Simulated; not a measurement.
# Sb4Yb4Pd4, a composed functional: a self-consistent calculation at fixed positions

Program: an electronic-structure code (development build), plane waves with its own PAW datasets. The cell is strained, with displaced atoms. It was generated, and needn't be a real material.

## Input

Lengths are in Å, energies in eV and positions fractional. Keys for the starting density, mixing and convergence are left out.

```yaml
crystal:
  lattice:
    - [7.189557, 0.155355, 0.043922]
    - [0.098124, 4.811062, 0.022258]
    - [0.047542, 0.038145, 7.573019]
  atoms:
    - { symbol: Sb, position: [0.285482, 0.241393, 0.420728] }
    - { symbol: Sb, position: [0.200423, 0.704406, 0.909005] }
    - { symbol: Sb, position: [0.813955, 0.247534, 0.124721] }
    - { symbol: Sb, position: [0.700669, 0.762306, 0.610044] }
    - { symbol: Yb, position: [0.988221, 0.264529, 0.71426] }
    - { symbol: Yb, position: [0.502387, 0.71453, 0.218194] }
    - { symbol: Yb, position: [0.517677, 0.290158, 0.810608] }
    - { symbol: Yb, position: [0.980998, 0.75885, 0.308148] }
    - { symbol: Pd, position: [0.187456, 0.215189, 0.07432] }
    - { symbol: Pd, position: [0.326769, 0.780397, 0.551869] }
    - { symbol: Pd, position: [0.681188, 0.232667, 0.404271] }
    - { symbol: Pd, position: [0.805502, 0.737016, 0.913959] }
kpoints:
  mp_grid: { grid: [3, 4, 3], shift: [0.5, 0.0, 0.5] }
magnetization:
  spin_polarized: false
scf:
  occupations: { method: fermi_dirac }
  lower_state_search: standard
hamiltonian:
  pseudopotentials: { kind: paw }
  xc: { exchange: r2scan, correlation: pbe }
basis:
  ecutwfc: 500
```

## Result

- Free energy: -109161.2062 eV per cell, -9096.7672 eV per atom (its zero depends on the PAW datasets)
- Energy extrapolated to zero smearing: -109160.9603 eV per cell
- Valence electrons: 228
- k-points at the start of the run: 19
- Spin: not polarised

Electrons near each atom are the smooth valence density's integral over a sphere (radii in Å: Sb 1.40, Yb 1.40, Pd 1.40). The spheres may overlap, only waves up to 11 Å⁻¹ are summed, and the values aren't ionic charges.

| Atom | Electrons |
|---|---|
| Sb 1 | 13.36 |
| Sb 2 | 13.27 |
| Sb 3 | 13.48 |
| Sb 4 | 13.42 |
| Yb 5 | 22.03 |
| Yb 6 | 22.04 |
| Yb 7 | 22.02 |
| Yb 8 | 22.05 |
| Pd 9 | 17.42 |
| Pd 10 | 17.50 |
| Pd 11 | 17.58 |
| Pd 12 | 17.48 |

Long-wave Fourier components of the smooth valence density, as its integral over the cell times exp(-iG·r), in electrons:

| h k l | d, Å | Re | Im |
|---|---|---|---|
| 0 0 1 | 7.572 | -1.92 | -3.35 |
| 1 0 0 | 7.184 | -0.38 | 6.93 |
| 1 0 1 | 5.244 | 8.75 | 1.57 |
| 1 0 -1 | 5.181 | 11.6 | -0.61 |
| 0 1 0 | 4.808 | -5.31 | -0.15 |
| 0 1 1 | 4.076 | 11.6 | -11.8 |
| 1 1 0 | 4.075 | 4.87 | -5.48 |
| 0 1 -1 | 4.042 | -28.2 | 1.25 |
| 1 -1 0 | 3.920 | 6.83 | 1.13 |
| 0 0 2 | 3.786 | -18.5 | 13.0 |
| 1 1 1 | 3.611 | -6.67 | -4.25 |
| 2 0 0 | 3.592 | 2.47 | 2.24 |
| 1 1 -1 | 3.567 | -5.15 | 6.55 |
| 1 -1 -1 | 3.483 | 15.0 | 0.51 |

This state isn't known to be the ground state.
